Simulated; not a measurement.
# ZrCs2Cl6, a composed functional: a self-consistent calculation at fixed positions

Program: an electronic-structure code (development build), plane waves with its own PAW datasets. The cell is a slab in vacuum. It was generated, and needn't be a real material.

## Input

Lengths are in Å, energies in eV and positions fractional. Keys for the starting density, mixing and convergence are left out.

```yaml
crystal:
  lattice:
    - [7.070837, 0.0, 0.0]
    - [3.24844, -6.508061, 0.0]
    - [0.0, 0.0, 18.634563]
  atoms:
    - { symbol: Zr, position: [0.075464, 0.021432, 0.039119] }
    - { symbol: Cs, position: [0.384557, 0.353397, 0.117676] }
    - { symbol: Cs, position: [0.038073, 0.052064, 0.267014] }
    - { symbol: Cl, position: [0.890269, 0.336638, 0.109704] }
    - { symbol: Cl, position: [0.554428, 0.525814, 0.265097] }
    - { symbol: Cl, position: [0.555631, 0.060154, 0.262387] }
    - { symbol: Cl, position: [0.909351, 0.882826, 0.10354] }
    - { symbol: Cl, position: [0.359779, 0.881838, 0.104026] }
    - { symbol: Cl, position: [0.069549, 0.52506, 0.271242] }
kpoints:
  mp_grid: { grid: [3, 3, 1], shift: [0.5, 0.0, 0.0] }
magnetization:
  spin_polarized: false
scf:
  occupations: { method: fermi_dirac }
  lower_state_search: "off"
hamiltonian:
  pseudopotentials: { kind: paw }
  xc: { exchange: { rpbe: 0.28, pbe: 0.72 }, correlation: lyp }
basis:
  ecutwfc: 420
```

## Result

- Free energy: -22022.7953 eV per cell, -2446.9773 eV per atom (its zero depends on the PAW datasets)
- Energy extrapolated to zero smearing: -22022.6256 eV per cell
- Valence electrons: 72
- k-points at the start of the run: 5
- Spin: not polarised

Electrons near each atom are the smooth valence density's integral over a sphere (radii in Å: Zr 1.40, Cs 1.40, Cl 1.28). The spheres may overlap, only waves up to 11 Å⁻¹ are summed, and the values aren't ionic charges.

| Atom | Electrons |
|---|---|
| Zr 1 | 10.34 |
| Cs 2 | 6.68 |
| Cs 3 | 6.67 |
| Cl 4 | 6.20 |
| Cl 5 | 6.02 |
| Cl 6 | 6.08 |
| Cl 7 | 6.30 |
| Cl 8 | 6.33 |
| Cl 9 | 6.04 |

Long-wave Fourier components of the smooth valence density, as its integral over the cell times exp(-iG·r), in electrons:

| h k l | d, Å | Re | Im |
|---|---|---|---|
| 0 0 1 | 18.635 | 30.6 | -50.8 |
| 0 0 2 | 9.317 | -12.4 | -26.1 |
| 0 1 0 | 6.508 | 11.3 | -6.18 |
| 1 0 0 | 6.327 | 10.0 | -6.38 |
| 0 0 3 | 6.212 | 3.28 | -4.42 |
| 0 1 1 | 6.144 | 6.52 | -5.35 |
| 0 1 -1 | 6.144 | 15.9 | 0.36 |
| 1 1 0 | 6.097 | 11.3 | -4.02 |
| 1 0 1 | 5.991 | 6.44 | -8.16 |
| 1 0 -1 | 5.991 | 11.2 | -2.62 |
| 1 1 1 | 5.795 | 9.43 | -9.61 |
| 1 1 -1 | 5.795 | 9.02 | -0.98 |
| 0 1 2 | 5.335 | 6.73 | -4.48 |
| 0 1 -2 | 5.335 | 11.9 | 8.16 |

This state isn't known to be the ground state.
